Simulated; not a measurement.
# Ba2CaMoO6, a composed functional: a self-consistent calculation at fixed positions

Program: an electronic-structure code (development build), plane waves with its own PAW datasets. The cell is strained, with displaced atoms. It was generated, and needn't be a real material.

## Input

Lengths are in Å, energies in eV and positions fractional. Keys for the starting density, mixing and convergence are left out.

```yaml
crystal:
  lattice:
    - [-0.001345, 4.327335, 4.311756]
    - [4.313012, 0.026808, 4.283603]
    - [4.313743, 4.299913, 0.026077]
  atoms:
    - { symbol: Ba, position: [0.228027, 0.251849, 0.249397] }
    - { symbol: Ba, position: [0.76349, 0.736969, 0.741538] }
    - { symbol: Ca, position: [0.003631, 0.006396, 0.988807] }
    - { symbol: Mo, position: [0.486738, 0.513802, 0.502221] }
    - { symbol: O, position: [0.729054, 0.277988, 0.256859] }
    - { symbol: O, position: [0.276335, 0.711863, 0.269168] }
    - { symbol: O, position: [0.274302, 0.723286, 0.732884] }
    - { symbol: O, position: [0.719209, 0.280272, 0.732061] }
    - { symbol: O, position: [0.280853, 0.251764, 0.745849] }
    - { symbol: O, position: [0.713322, 0.745201, 0.272014] }
kpoints:
  mp_grid: { grid: [4, 4, 4], shift: [0.5, 0.5, 0.0] }
magnetization:
  spin_polarized: false
scf:
  occupations: { method: fermi_dirac }
  lower_state_search: "off"
hamiltonian:
  pseudopotentials: { kind: paw }
  xc: { exchange: slater, correlation: pbe }
basis:
  ecutwfc: 420
```

## Result

- Free energy: -21274.4459 eV per cell, -2127.4446 eV per atom (its zero depends on the PAW datasets)
- Energy extrapolated to zero smearing: -21274.4458 eV per cell
- Valence electrons: 80
- k-points at the start of the run: 32
- Spin: not polarised

Electrons near each atom are the smooth valence density's integral over a sphere (radii in Å: Ba 1.40, Ca 1.40, Mo 1.40, O 0.95). The spheres may overlap, only waves up to 11 Å⁻¹ are summed, and the values aren't ionic charges.

| Atom | Electrons |
|---|---|
| Ba 1 | 7.28 |
| Ba 2 | 7.28 |
| Ca 3 | 8.72 |
| Mo 4 | 13.36 |
| O 5 | 5.54 |
| O 6 | 5.60 |
| O 7 | 5.61 |
| O 8 | 5.57 |
| O 9 | 5.57 |
| O 10 | 5.57 |

Long-wave Fourier components of the smooth valence density, as its integral over the cell times exp(-iG·r), in electrons:

| h k l | d, Å | Re | Im |
|---|---|---|---|
| 1 0 0 | 4.987 | -7.34 | -0.99 |
| 1 1 1 | 4.985 | -7.15 | 0.14 |
| 0 0 1 | 4.944 | -6.26 | 0.69 |
| 0 1 0 | 4.943 | -7.94 | 0.42 |
| 0 1 1 | 4.314 | 16.7 | -2.07 |
| 1 0 1 | 4.300 | 16.9 | 0.13 |
| 1 1 0 | 4.284 | 16.7 | -1.22 |
| 2 1 1 | 3.054 | 12.0 | 0.94 |
| 1 -1 0 | 3.046 | 12.0 | 1.55 |
| 1 1 2 | 3.045 | 11.4 | -0.45 |
| 1 0 -1 | 3.041 | 11.6 | 0.08 |
| 1 2 1 | 3.039 | 11.4 | 0.47 |
| 0 1 -1 | 3.016 | 11.5 | -2.29 |
| 1 -1 -1 | 2.603 | -3.49 | -1.68 |

This state isn't known to be the ground state.
